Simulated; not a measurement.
# Eu4Ga4Pd4, PBE: a self-consistent calculation at fixed positions

Program: an electronic-structure code (development build), plane waves with its own PAW datasets. The cell is a known structure type with other elements put in, then strained and with its atoms displaced. It was generated, and needn't be a real material.

## Input

Lengths are in Å, energies in eV and positions fractional. Keys for the starting density, mixing and convergence are left out.

```yaml
crystal:
  lattice:
    - [6.548316, -0.021775, 0.007224]
    - [-0.021775, 6.630522, 0.01123]
    - [0.007224, 0.01123, 6.564883]
  atoms:
    - { symbol: Eu, position: [0.131422, 0.142342, 0.137758] }
    - { symbol: Eu, position: [0.372143, 0.873418, 0.623114] }
    - { symbol: Eu, position: [0.637932, 0.363725, 0.869266] }
    - { symbol: Eu, position: [0.859215, 0.631913, 0.369286] }
    - { symbol: Ga, position: [0.846007, 0.839012, 0.824913] }
    - { symbol: Ga, position: [0.664364, 0.173191, 0.334579] }
    - { symbol: Ga, position: [0.345233, 0.656294, 0.172803] }
    - { symbol: Ga, position: [0.161176, 0.337234, 0.65918] }
    - { symbol: Pd, position: [0.428258, 0.424532, 0.421427] }
    - { symbol: Pd, position: [0.08018, 0.584666, 0.92881] }
    - { symbol: Pd, position: [0.922743, 0.068006, 0.587627] }
    - { symbol: Pd, position: [0.574054, 0.900889, 0.079799] }
kpoints:
  mp_grid: { grid: [3, 3, 3], shift: [0.0, 0.5, 0.5] }
magnetization:
  spin_polarized: false
scf:
  occupations: { method: fermi_dirac }
  lower_state_search: "off"
hamiltonian:
  pseudopotentials: { kind: paw }
  xc: pbe
basis:
  ecutwfc: 420
```

## Result

- Free energy: -78070.2501 eV per cell, -6505.8542 eV per atom (its zero depends on the PAW datasets)
- Energy extrapolated to zero smearing: -78068.4369 eV per cell
- Valence electrons: 192
- k-points at the start of the run: 14
- Spin: not polarised

Electrons near each atom are the smooth valence density's integral over a sphere (radii in Å: Eu 1.40, Ga 1.40, Pd 1.40). The spheres may overlap, only waves up to 11 Å⁻¹ are summed, and the values aren't ionic charges.

| Atom | Electrons |
|---|---|
| Eu 1 | 14.65 |
| Eu 2 | 14.65 |
| Eu 3 | 14.64 |
| Eu 4 | 14.66 |
| Ga 5 | 12.40 |
| Ga 6 | 12.21 |
| Ga 7 | 12.44 |
| Ga 8 | 12.20 |
| Pd 9 | 17.49 |
| Pd 10 | 17.41 |
| Pd 11 | 17.51 |
| Pd 12 | 17.42 |

Long-wave Fourier components of the smooth valence density, as its integral over the cell times exp(-iG·r), in electrons:

| h k l | d, Å | Re | Im |
|---|---|---|---|
| 0 1 0 | 6.630 | -1.53 | 1.65 |
| 0 0 1 | 6.565 | -1.75 | -1.08 |
| 1 0 0 | 6.548 | -0.74 | 1.25 |
| 1 -1 0 | 4.675 | 2.86 | 18.4 |
| 0 1 1 | 4.673 | -1.41 | 21.7 |
| 0 1 -1 | 4.657 | -1.80 | 14.2 |
| 1 1 0 | 4.644 | 1.36 | 16.0 |
| 1 0 1 | 4.641 | 0.03 | 20.8 |
| 1 0 -1 | 4.631 | 2.26 | -21.4 |
| 1 -1 -1 | 3.809 | -19.6 | 0.57 |
| 1 -1 1 | 3.806 | -16.7 | 2.43 |
| 1 1 1 | 3.798 | -20.1 | -1.31 |
| 1 1 -1 | 3.784 | -13.6 | 0.27 |
| 0 2 0 | 3.315 | 3.15 | 2.26 |

This state isn't known to be the ground state.
